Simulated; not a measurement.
# Al2Te4Pb, r2SCAN: a self-consistent calculation at fixed positions

Program: an electronic-structure code (development build), plane waves with its own PAW datasets. The cell is a known structure type with other elements put in, at an estimated volume. It was generated, and needn't be a real material.

## Input

Lengths are in Å, energies in eV and positions fractional. Keys for the starting density, mixing and convergence are left out.

```yaml
crystal:
  lattice:
    - [0.0, 5.985777, 0.0]
    - [5.985777, 0.0, 0.0]
    - [2.992888, 2.992888, -6.036622]
  atoms:
    - { symbol: Al, position: [0.75, 0.25, 0.5] }
    - { symbol: Te, position: [0.375, 0.375, 0.75] }
    - { symbol: Te, position: [0.625, 0.125, 0.25] }
    - { symbol: Te, position: [0.875, 0.875, 0.75] }
    - { symbol: Te, position: [0.125, 0.625, 0.25] }
    - { symbol: Pb, position: [0.0, 0.0, 0.0] }
    - { symbol: Al, position: [0.5, 0.5, 0.0] }
kpoints:
  mp_grid: { grid: [4, 4, 3], shift: [0.0, 0.0, 0.0] }
magnetization:
  spin_polarized: false
scf:
  occupations: { method: gaussian, width: 0.0261 }
  lower_state_search: "off"
hamiltonian:
  pseudopotentials: { kind: paw }
  xc: r2scan
basis:
  ecutwfc: 500
```

## Result

- Free energy: -40980.2029 eV per cell, -5854.3147 eV per atom (its zero depends on the PAW datasets)
- Energy extrapolated to zero smearing: -40980.2026 eV per cell
- Valence electrons: 84
- k-points at the start of the run: 26
- Spin: not polarised

Electrons near each atom are the smooth valence density's integral over a sphere (radii in Å: Al 1.40, Te 1.40, Pb 1.40). The spheres may overlap, only waves up to 11 Å⁻¹ are summed, and the values aren't ionic charges.

| Atom | Electrons |
|---|---|
| Al 1 | 2.11 |
| Te 2 | 14.32 |
| Te 3 | 14.32 |
| Te 4 | 14.32 |
| Te 5 | 14.32 |
| Pb 6 | 12.51 |
| Al 7 | 2.11 |

Long-wave Fourier components of the smooth valence density, as its integral over the cell times exp(-iG·r), in electrons:

| h k l | d, Å | Re | Im |
|---|---|---|---|
| 0 0 1 | 6.037 | 11.6 | 0.00 |
| 0 1 0 | 5.363 | 9.40 | -1.64 |
| 0 1 1 | 5.363 | 9.40 | 1.64 |
| 1 0 0 | 5.363 | 9.40 | 1.64 |
| 1 0 1 | 5.363 | 9.40 | -1.64 |
| 1 -1 0 | 4.233 | 9.78 | 0.00 |
| 1 1 1 | 4.233 | 9.78 | 0.00 |
| 1 1 0 | 3.466 | 10.1 | 42.3 |
| 1 -1 1 | 3.466 | 10.1 | 42.3 |
| 1 -1 -1 | 3.466 | 10.1 | -42.3 |
| 1 1 2 | 3.466 | 10.1 | -42.3 |
| 0 1 -1 | 3.340 | 7.69 | 0.54 |
| 1 0 -1 | 3.340 | 7.69 | -0.54 |
| 0 1 2 | 3.340 | 7.70 | -0.53 |

This state isn't known to be the ground state.
